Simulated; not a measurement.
# Cs2Ho2Zn2Te6, PBE: a self-consistent calculation at fixed positions

Program: an electronic-structure code (development build), plane waves with its own PAW datasets. The cell is strained, with displaced atoms. It was generated, and needn't be a real material.

## Input

Lengths are in Å, energies in eV and positions fractional. Keys for the starting density, mixing and convergence are left out.

```yaml
crystal:
  lattice:
    - [4.251779, -0.026213, 0.015388]
    - [2.175968, -8.217628, -0.052388]
    - [-0.040727, -0.083233, -11.287668]
  atoms:
    - { symbol: Cs, position: [0.733106, 0.517939, 0.74957] }
    - { symbol: Cs, position: [0.243084, 0.495446, 0.240557] }
    - { symbol: Ho, position: [0.999903, 0.991862, 0.000673] }
    - { symbol: Ho, position: [0.973857, 0.982875, 0.498731] }
    - { symbol: Zn, position: [0.468926, 0.078462, 0.744572] }
    - { symbol: Zn, position: [0.534668, 0.931557, 0.242571] }
    - { symbol: Te, position: [0.406439, 0.234875, 0.946967] }
    - { symbol: Te, position: [0.600454, 0.766778, 0.4504] }
    - { symbol: Te, position: [0.603633, 0.763345, 0.058163] }
    - { symbol: Te, position: [0.410162, 0.238515, 0.55818] }
    - { symbol: Te, position: [0.032918, 0.891684, 0.746051] }
    - { symbol: Te, position: [0.97073, 0.118591, 0.247711] }
kpoints:
  mp_grid: { grid: [5, 3, 2], shift: [0.5, 0.5, 0.5] }
magnetization:
  spin_polarized: false
scf:
  occupations: { method: fermi_dirac }
  lower_state_search: "off"
hamiltonian:
  pseudopotentials: { kind: paw }
  xc: pbe
basis:
  ecutwfc: 420
```

## Result

- Free energy: -82504.2998 eV per cell, -6875.3583 eV per atom (its zero depends on the PAW datasets)
- Energy extrapolated to zero smearing: -82503.6032 eV per cell
- Valence electrons: 180
- k-points at the start of the run: 15
- Spin: not polarised

Electrons near each atom are the smooth valence density's integral over a sphere (radii in Å: Cs 1.40, Ho 1.40, Zn 1.40, Te 1.40). The spheres may overlap, only waves up to 11 Å⁻¹ are summed, and the values aren't ionic charges.

| Atom | Electrons |
|---|---|
| Cs 1 | 6.69 |
| Cs 2 | 6.70 |
| Ho 3 | 19.05 |
| Ho 4 | 19.09 |
| Zn 5 | 11.45 |
| Zn 6 | 11.40 |
| Te 7 | 14.23 |
| Te 8 | 14.28 |
| Te 9 | 14.30 |
| Te 10 | 14.24 |
| Te 11 | 14.31 |
| Te 12 | 14.28 |

Long-wave Fourier components of the smooth valence density, as the integral over the cell of the density times exp(-iG·r), in electrons:

| h k l | d, Å | Re | Im |
|---|---|---|---|
| 0 0 1 | 11.287 | 0.34 | 0.09 |
| 0 1 0 | 8.203 | 71.5 | 2.31 |
| 0 1 1 | 6.683 | 9.10 | -1.38 |
| 0 1 -1 | 6.590 | -9.65 | -1.42 |
| 0 0 2 | 5.643 | 17.3 | -5.24 |
| 0 1 2 | 4.682 | 11.8 | 2.52 |
| 0 1 -2 | 4.618 | 10.4 | 4.94 |
| 1 1 0 | 4.128 | 2.71 | 6.25 |
| 1 0 0 | 4.103 | -2.77 | 3.86 |
| 0 2 0 | 4.102 | 9.77 | 3.87 |
| 1 1 -1 | 3.881 | 18.9 | -4.72 |
| 0 2 1 | 3.873 | -2.85 | -2.63 |
| 1 1 1 | 3.873 | -18.9 | -2.50 |
| 1 0 -1 | 3.870 | -7.87 | -1.39 |

This state isn't known to be the ground state. Spin polarisation was switched off, and a magnetic state may lie much lower.
